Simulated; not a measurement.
# Rb2Cl5V2, revPBE: a self-consistent calculation at fixed positions

Program: an electronic-structure code (development build), plane waves with its own PAW datasets. The cell is a crystal's, with a point defect. It was generated, and needn't be a real material.

## Input

Lengths are in Å, energies in eV and positions fractional. Keys for the starting density, mixing and convergence are left out.

```yaml
crystal:
  lattice:
    - [7.134074, 0.035114, -0.108919]
    - [-3.536627, 5.995909, 0.155414]
    - [-0.092453, 0.098948, 5.875857]
  atoms:
    - { symbol: Rb, position: [0.331813, 0.670538, 0.741969] }
    - { symbol: Rb, position: [0.663566, 0.337948, 0.244226] }
    - { symbol: Cl, position: [0.829402, 0.163107, 0.73152] }
    - { symbol: Cl, position: [0.673365, 0.837198, 0.245064] }
    - { symbol: Cl, position: [0.820075, 0.662134, 0.748992] }
    - { symbol: Cl, position: [0.169273, 0.833434, 0.253465] }
    - { symbol: Cl, position: [0.334387, 0.16014, 0.75437] }
    - { symbol: V, position: [0.99795, 0.993627, 0.996489] }
    - { symbol: V, position: [0.005291, 0.999944, 0.48828] }
kpoints:
  mp_grid: { grid: [3, 3, 3], shift: [0.5, 0.5, 0.0] }
magnetization:
  spin_polarized: false
scf:
  occupations: { method: fermi_dirac }
  lower_state_search: "off"
hamiltonian:
  pseudopotentials: { kind: paw }
  xc: revpbe
basis:
  ecutwfc: 420
```

## Result

- Free energy: -17795.8798 eV per cell, -1977.3200 eV per atom (its zero depends on the PAW datasets)
- Energy extrapolated to zero smearing: -17795.6326 eV per cell
- Valence electrons: 79
- k-points at the start of the run: 14
- Spin: not polarised

Electrons near each atom are the smooth valence density's integral over a sphere (radii in Å: Rb 1.40, Cl 1.28, V 1.40). The spheres may overlap, only waves up to 11 Å⁻¹ are summed, and the values aren't ionic charges.

| Atom | Electrons |
|---|---|
| Rb 1 | 7.45 |
| Rb 2 | 7.45 |
| Cl 3 | 6.25 |
| Cl 4 | 6.27 |
| Cl 5 | 6.27 |
| Cl 6 | 6.27 |
| Cl 7 | 6.25 |
| V 8 | 11.93 |
| V 9 | 11.91 |

Long-wave Fourier components of the smooth valence density, as its integral over the cell times exp(-iG·r), in electrons:

| h k l | d, Å | Re | Im |
|---|---|---|---|
| 1 0 0 | 6.162 | 18.2 | 5.26 |
| 1 -1 0 | 6.104 | 18.8 | -6.12 |
| 0 1 0 | 6.011 | 24.9 | 5.77 |
| 0 0 1 | 5.871 | -0.57 | 5.19 |
| 1 -1 -1 | 4.328 | 6.38 | -2.28 |
| 0 1 1 | 4.273 | 2.53 | -2.47 |
| 1 0 -1 | 4.271 | -5.86 | -0.96 |
| 1 0 1 | 4.231 | 4.99 | 1.88 |
| 1 -1 1 | 4.142 | -5.05 | 0.75 |
| 0 1 -1 | 4.131 | -2.73 | 3.08 |
| 2 -1 0 | 3.566 | 15.6 | 0.92 |
| 1 1 0 | 3.510 | 24.0 | -0.24 |
| 1 -2 0 | 3.477 | 23.8 | -0.50 |
| 2 -1 -1 | 3.091 | 0.46 | -2.67 |

This state isn't known to be the ground state.
